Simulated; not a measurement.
# Cs2PtCl6, PBE: a self-consistent calculation at fixed positions

Program: an electronic-structure code (development build), plane waves with its own PAW datasets. The cell is strained, with displaced atoms. It was generated, and needn't be a real material.

## Input

Lengths are in Å, energies in eV and positions fractional. Keys for the starting density, mixing and convergence are left out.

```yaml
crystal:
  lattice:
    - [-0.082251, 4.862722, 4.977088]
    - [5.038677, -0.017153, 4.911989]
    - [5.195135, 4.954082, -0.173611]
  atoms:
    - { symbol: Cs, position: [0.272786, 0.260541, 0.244079] }
    - { symbol: Cs, position: [0.759691, 0.734606, 0.748142] }
    - { symbol: Pt, position: [0.983231, 0.010361, 0.982272] }
    - { symbol: Cl, position: [0.744266, 0.254962, 0.24263] }
    - { symbol: Cl, position: [0.252762, 0.775422, 0.243847] }
    - { symbol: Cl, position: [0.238355, 0.785446, 0.751916] }
    - { symbol: Cl, position: [0.762262, 0.260171, 0.736945] }
    - { symbol: Cl, position: [0.220836, 0.219722, 0.77535] }
    - { symbol: Cl, position: [0.76739, 0.75166, 0.238844] }
kpoints:
  mp_grid: { grid: [3, 3, 3], shift: [0.0, 0.5, 0.5] }
magnetization:
  spin_polarized: false
scf:
  occupations: { method: methfessel_paxton, width: 0.0553 }
  lower_state_search: "off"
hamiltonian:
  pseudopotentials: { kind: paw }
  xc: pbe
basis:
  ecutwfc: 420
```

## Result

- Free energy: -30351.9657 eV per cell, -3372.4406 eV per atom (its zero depends on the PAW datasets)
- Energy extrapolated to zero smearing: -30351.9657 eV per cell
- Valence electrons: 78
- k-points at the start of the run: 14
- Spin: not polarised

Electrons near each atom are the smooth valence density's integral over a sphere (radii in Å: Cs 1.40, Pt 1.40, Cl 1.28). The spheres may overlap, only waves up to 11 Å⁻¹ are summed, and the values aren't ionic charges.

| Atom | Electrons |
|---|---|
| Cs 1 | 6.70 |
| Cs 2 | 6.70 |
| Pt 3 | 16.94 |
| Cl 4 | 6.13 |
| Cl 5 | 6.12 |
| Cl 6 | 6.20 |
| Cl 7 | 6.23 |
| Cl 8 | 6.29 |
| Cl 9 | 6.20 |

Long-wave Fourier components of the smooth valence density, as the integral over the cell of the density times exp(-iG·r), in electrons:

| h k l | d, Å | Re | Im |
|---|---|---|---|
| 0 0 1 | 5.971 | 17.0 | 1.52 |
| 1 0 0 | 5.826 | 17.1 | 1.73 |
| 0 1 0 | 5.736 | 17.1 | -1.08 |
| 1 1 1 | 5.706 | 18.8 | 2.23 |
| 0 1 1 | 5.153 | 14.0 | 1.36 |
| 1 1 0 | 5.026 | 14.2 | -2.28 |
| 1 0 1 | 4.916 | 13.4 | 4.59 |
| 1 0 -1 | 3.685 | 12.1 | -3.12 |
| 1 1 2 | 3.582 | 11.2 | 3.91 |
| 0 1 -1 | 3.553 | 11.6 | -3.10 |
| 1 -1 0 | 3.532 | 11.5 | -1.38 |
| 1 2 1 | 3.517 | 11.6 | -0.97 |
| 2 1 1 | 3.478 | 11.1 | 2.09 |
| 0 1 2 | 3.147 | 10.5 | 1.89 |

This state isn't known to be the ground state.
